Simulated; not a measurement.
# Ga4Os2, PBE with spin-orbit coupling: a self-consistent calculation at fixed positions

Program: an electronic-structure code (development build), plane waves with its own PAW datasets. The cell is a crystal's, with a point defect. It was generated, and needn't be a real material.

## Input

Lengths are in Å, energies in eV and positions fractional. Keys for the starting density, mixing and convergence are left out.

```yaml
crystal:
  lattice:
    - [0.013871, 4.645, -0.011256]
    - [0.053434, -2.332886, 4.381286]
    - [4.09642, 2.33456, 0.051256]
  atoms:
    - { symbol: Ga, position: [0.047109, 0.057526, 0.005471] }
    - { symbol: Os, position: [0.257501, 0.520139, 0.471554], spin: 2, spin_axis: [0.86876, 0.49511, 0.01087] }
    - { symbol: Os, position: [0.639204, 0.990366, 0.636253], spin: 2, spin_axis: [0.86876, 0.49511, 0.01087] }
    - { symbol: Ga, position: [0.329503, 0.981437, 0.326762] }
    - { symbol: Ga, position: [0.582383, 0.47919, 0.861988] }
    - { symbol: Ga, position: [0.91408, 0.502405, 0.163768] }
kpoints:
  mp_grid: { grid: [5, 4, 5], shift: [0.0, 0.0, 0.0] }
magnetization:
  noncollinear: true
  spin_orbit: true
scf:
  occupations: { method: fermi_dirac }
hamiltonian:
  pseudopotentials: { kind: paw_fr }
  xc: pbe
basis:
  ecutwfc: 420
```

## Result

- Free energy: -37956.7627 eV per cell, -6326.1271 eV per atom (its zero depends on the PAW datasets)
- Energy extrapolated to zero smearing: -37956.6994 eV per cell
- Valence electrons: 84
- k-points at the start of the run: 100
- Spin: spinor wavefunctions, with every site's spin moment under 0.01 μB

Electrons near each atom are the smooth valence density's integral over a sphere (radii in Å: Ga 1.40, Os 1.40). The spheres may overlap, only waves up to 11 Å⁻¹ are summed, and the values aren't ionic charges.

| Atom | Electrons |
|---|---|
| Ga 1 | 12.57 |
| Os 2 | 15.21 |
| Os 3 | 15.15 |
| Ga 4 | 12.70 |
| Ga 5 | 12.64 |
| Ga 6 | 12.47 |

Long-wave Fourier components of the smooth valence density, as its integral over the cell times exp(-iG·r), in electrons:

| h k l | d, Å | Re | Im |
|---|---|---|---|
| 0 1 0 | 4.374 | -0.60 | -1.51 |
| 0 0 1 | 4.088 | -1.37 | -3.89 |
| 1 0 1 | 3.688 | 0.14 | -3.02 |
| 1 -1 0 | 3.684 | -3.67 | 0.74 |
| 1 -1 1 | 3.662 | 6.80 | -5.09 |
| 1 0 0 | 3.634 | -2.83 | -4.14 |
| 0 1 1 | 3.029 | -1.62 | -4.77 |
| 0 1 -1 | 2.946 | -4.94 | -6.91 |
| 1 -2 0 | 2.383 | 0.65 | 6.27 |
| 1 1 1 | 2.377 | 0.42 | -5.22 |
| 1 -2 1 | 2.356 | -0.63 | 5.93 |
| 1 1 0 | 2.342 | 0.33 | -7.47 |
| 2 -1 1 | 2.322 | -0.54 | 1.17 |
| 1 0 2 | 2.288 | 19.9 | -19.5 |

This state isn't known to be the ground state.
